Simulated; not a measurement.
# RhC, r2SCAN: a self-consistent calculation at fixed positions

Program: an electronic-structure code (development build), plane waves with its own PAW datasets. The cell is a known structure type with other elements put in, at an estimated volume. It was generated, and needn't be a real material.

## Input

Lengths are in Å, energies in eV and positions fractional. Keys for the starting density, mixing and convergence are left out.

```yaml
crystal:
  lattice:
    - [3.30343556, 0.0, 0.0]
    - [0.0, 3.30343556, 0.0]
    - [0.0, 0.0, 3.30343556]
  atoms:
    - { symbol: Rh, position: [0.0, 0.0, 0.0] }
    - { symbol: C, position: [0.5, 0.5, 0.5] }
kpoints:
  mp_grid: { grid: [5, 5, 5], shift: [0.5, 0.5, 0.5] }
magnetization:
  spin_polarized: false
scf:
  occupations: { method: fermi_dirac, width: 0.0187 }
  lower_state_search: "off"
hamiltonian:
  pseudopotentials: { kind: paw }
  xc: r2scan
basis:
  ecutwfc: 500
```

## Result

- Free energy: -6660.0622 eV per cell, -3330.0311 eV per atom (its zero depends on the PAW datasets)
- Energy extrapolated to zero smearing: -6660.0586 eV per cell
- Valence electrons: 21
- k-points at the start of the run: 10
- Spin: not polarised

Electrons near each atom are the smooth valence density's integral over a sphere (radii in Å: Rh 1.40, C 1.06). The spheres may overlap, only waves up to 11 Å⁻¹ are summed, and the values aren't ionic charges.

| Atom | Electrons |
|---|---|
| Rh 1 | 15.58 |
| C 2 | 2.96 |

Long-wave Fourier components of the smooth valence density, as its integral over the cell times exp(-iG·r), in electrons:

| h k l | d, Å | Re | Im |
|---|---|---|---|
| 0 0 1 | 3.303 | 9.05 | 0.00 |
| 0 1 0 | 3.303 | 9.05 | 0.00 |
| 1 0 0 | 3.303 | 9.05 | 0.00 |
| 0 1 1 | 2.336 | 9.70 | 0.00 |
| 0 1 -1 | 2.336 | 9.70 | 0.00 |
| 1 0 1 | 2.336 | 9.70 | 0.00 |
| 1 0 -1 | 2.336 | 9.70 | 0.00 |
| 1 1 0 | 2.336 | 9.70 | 0.00 |
| 1 -1 0 | 2.336 | 9.70 | 0.00 |
| 1 1 1 | 1.907 | 5.40 | 0.00 |
| 1 1 -1 | 1.907 | 5.40 | 0.00 |
| 1 -1 1 | 1.907 | 5.40 | 0.00 |
| 1 -1 -1 | 1.907 | 5.40 | 0.00 |
| 0 0 2 | 1.652 | 5.30 | 0.00 |

This state isn't known to be the ground state.
